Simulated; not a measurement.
# ClRhTi6B, PBE: a self-consistent calculation at fixed positions

Program: an electronic-structure code (development build), plane waves with its own PAW datasets. The cell is a crystal's, with a point defect. It was generated, and needn't be a real material.

## Input

Lengths are in Å, energies in eV and positions fractional. Keys for the starting density, mixing and convergence are left out.

```yaml
crystal:
  lattice:
    - [3.326875, 5.734561, -0.142494]
    - [-3.69834, 5.949026, -0.079881]
    - [-0.030726, -0.063004, 3.423379]
  atoms:
    - { symbol: Cl, position: [0.303002, 0.344098, 0.443604] }
    - { symbol: Rh, position: [0.663193, 0.668907, 0.498851] }
    - { symbol: Ti, position: [0.610049, 0.434868, 0.000614] }
    - { symbol: Ti, position: [0.388441, 0.993826, 0.869522] }
    - { symbol: Ti, position: [0.961272, 0.600478, 0.027377] }
    - { symbol: Ti, position: [0.24019, 0.73642, 0.536041] }
    - { symbol: Ti, position: [0.701233, 0.044606, 0.487263] }
    - { symbol: Ti, position: [0.006284, 0.226695, 0.526357] }
    - { symbol: B, position: [0.991928, 0.022745, 0.001474] }
kpoints:
  mp_grid: { grid: [3, 3, 5], shift: [0.5, 0.5, 0.5] }
magnetization:
  spin_polarized: false
scf:
  occupations: { method: fermi_dirac }
  lower_state_search: "off"
hamiltonian:
  pseudopotentials: { kind: paw }
  xc: pbe
basis:
  ecutwfc: 420
```

## Result

- Free energy: -22638.2538 eV per cell, -2515.3615 eV per atom (its zero depends on the PAW datasets)
- Energy extrapolated to zero smearing: -22638.0649 eV per cell
- Valence electrons: 99
- k-points at the start of the run: 23
- Spin: not polarised

Electrons near each atom are the smooth valence density's integral over a sphere (radii in Å: Cl 1.28, Rh 1.40, Ti 1.40, B 1.15). The spheres may overlap, only waves up to 11 Å⁻¹ are summed, and the values aren't ionic charges.

| Atom | Electrons |
|---|---|
| Cl 1 | 6.40 |
| Rh 2 | 16.64 |
| Ti 3 | 11.01 |
| Ti 4 | 11.06 |
| Ti 5 | 10.99 |
| Ti 6 | 10.95 |
| Ti 7 | 10.92 |
| Ti 8 | 11.20 |
| B 9 | 2.69 |

Long-wave Fourier components of the smooth valence density, as its integral over the cell times exp(-iG·r), in electrons:

| h k l | d, Å | Re | Im |
|---|---|---|---|
| 0 1 0 | 6.184 | -4.91 | 7.67 |
| 1 0 0 | 5.850 | -5.03 | 9.15 |
| 1 1 0 | 5.830 | -4.45 | -13.2 |
| 1 -1 0 | 3.507 | -1.57 | -1.72 |
| 1 2 0 | 3.494 | 0.37 | -0.22 |
| 0 0 1 | 3.421 | -16.3 | 5.54 |
| 2 1 0 | 3.313 | 0.42 | -1.27 |
| 0 2 0 | 3.092 | 0.99 | -15.0 |
| 1 1 -1 | 3.001 | -8.90 | 3.14 |
| 1 0 -1 | 3.000 | -4.88 | 0.97 |
| 0 1 -1 | 2.997 | -5.58 | -9.89 |
| 0 1 1 | 2.990 | -7.56 | 3.32 |
| 2 0 0 | 2.925 | -3.11 | -9.25 |
| 2 2 0 | 2.915 | -0.51 | 3.91 |

This state isn't known to be the ground state.
